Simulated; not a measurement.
# Cl2Cu2Sm2Se2, a composed functional: a self-consistent calculation at fixed positions

Program: an electronic-structure code (development build), plane waves with its own PAW datasets. The cell is a known structure type with other elements put in, at an estimated volume. It was generated, and needn't be a real material.

## Input

Lengths are in Å, energies in eV and positions fractional. Keys for the starting density, mixing and convergence are left out.

```yaml
crystal:
  lattice:
    - [4.285372, 0.0, 0.0]
    - [0.0, 4.285372, 0.0]
    - [0.0, 0.0, 9.30678]
  atoms:
    - { symbol: Cl, position: [0.75, 0.25, 0.0] }
    - { symbol: Cl, position: [0.25, 0.75, 0.0] }
    - { symbol: Cu, position: [0.75, 0.25, 0.5] }
    - { symbol: Cu, position: [0.25, 0.75, 0.5] }
    - { symbol: Sm, position: [0.25, 0.25, 0.16395] }
    - { symbol: Sm, position: [0.75, 0.75, 0.83605] }
    - { symbol: Se, position: [0.25, 0.25, 0.67113] }
    - { symbol: Se, position: [0.75, 0.75, 0.32887] }
kpoints:
  mp_grid: { grid: [4, 4, 2], shift: [0.0, 0.0, 0.5] }
magnetization:
  spin_polarized: false
scf:
  occupations: { method: gaussian, width: 0.0162 }
  lower_state_search: "off"
hamiltonian:
  pseudopotentials: { kind: paw }
  xc:
    exchange: { pbe: { weight: 1.0, kappa: 1.25, mu: 0.1101 } }
    correlation: pbesol
basis:
  ecutwfc: 420
```

## Result

- Free energy: -42380.1141 eV per cell, -5297.5143 eV per atom (its zero depends on the PAW datasets)
- Energy extrapolated to zero smearing: -42380.1097 eV per cell
- Valence electrons: 116
- k-points at the start of the run: 6
- Spin: not polarised

Electrons near each atom are the smooth valence density's integral over a sphere (radii in Å: Cl 1.28, Cu 1.40, Sm 1.40, Se 1.40). The spheres may overlap, only waves up to 11 Å⁻¹ are summed, and the values aren't ionic charges.

| Atom | Electrons |
|---|---|
| Cl 1 | 6.44 |
| Cl 2 | 6.44 |
| Cu 3 | 18.26 |
| Cu 4 | 18.26 |
| Sm 5 | 13.84 |
| Sm 6 | 13.84 |
| Se 7 | 14.97 |
| Se 8 | 14.97 |

Long-wave Fourier components of the smooth valence density, as its integral over the cell times exp(-iG·r), in electrons:

| h k l | d, Å | Re | Im |
|---|---|---|---|
| 0 0 1 | 9.307 | -23.2 | 0.00 |
| 0 0 2 | 4.653 | 18.3 | 0.00 |
| 0 1 1 | 3.893 | 3.72 | 0.00 |
| 0 1 -1 | 3.893 | -3.72 | 0.00 |
| 1 0 1 | 3.893 | 3.72 | 0.00 |
| 1 0 -1 | 3.893 | -3.72 | 0.00 |
| 0 1 2 | 3.152 | -35.0 | 0.00 |
| 0 1 -2 | 3.152 | 35.0 | 0.00 |
| 1 0 2 | 3.152 | -35.0 | 0.00 |
| 1 0 -2 | 3.152 | 35.0 | 0.00 |
| 0 0 3 | 3.102 | -18.2 | 0.00 |
| 1 1 0 | 3.030 | -3.12 | 0.00 |
| 1 -1 0 | 3.030 | 3.12 | 0.00 |
| 1 1 1 | 2.881 | -20.6 | 0.00 |

This state isn't known to be the ground state.
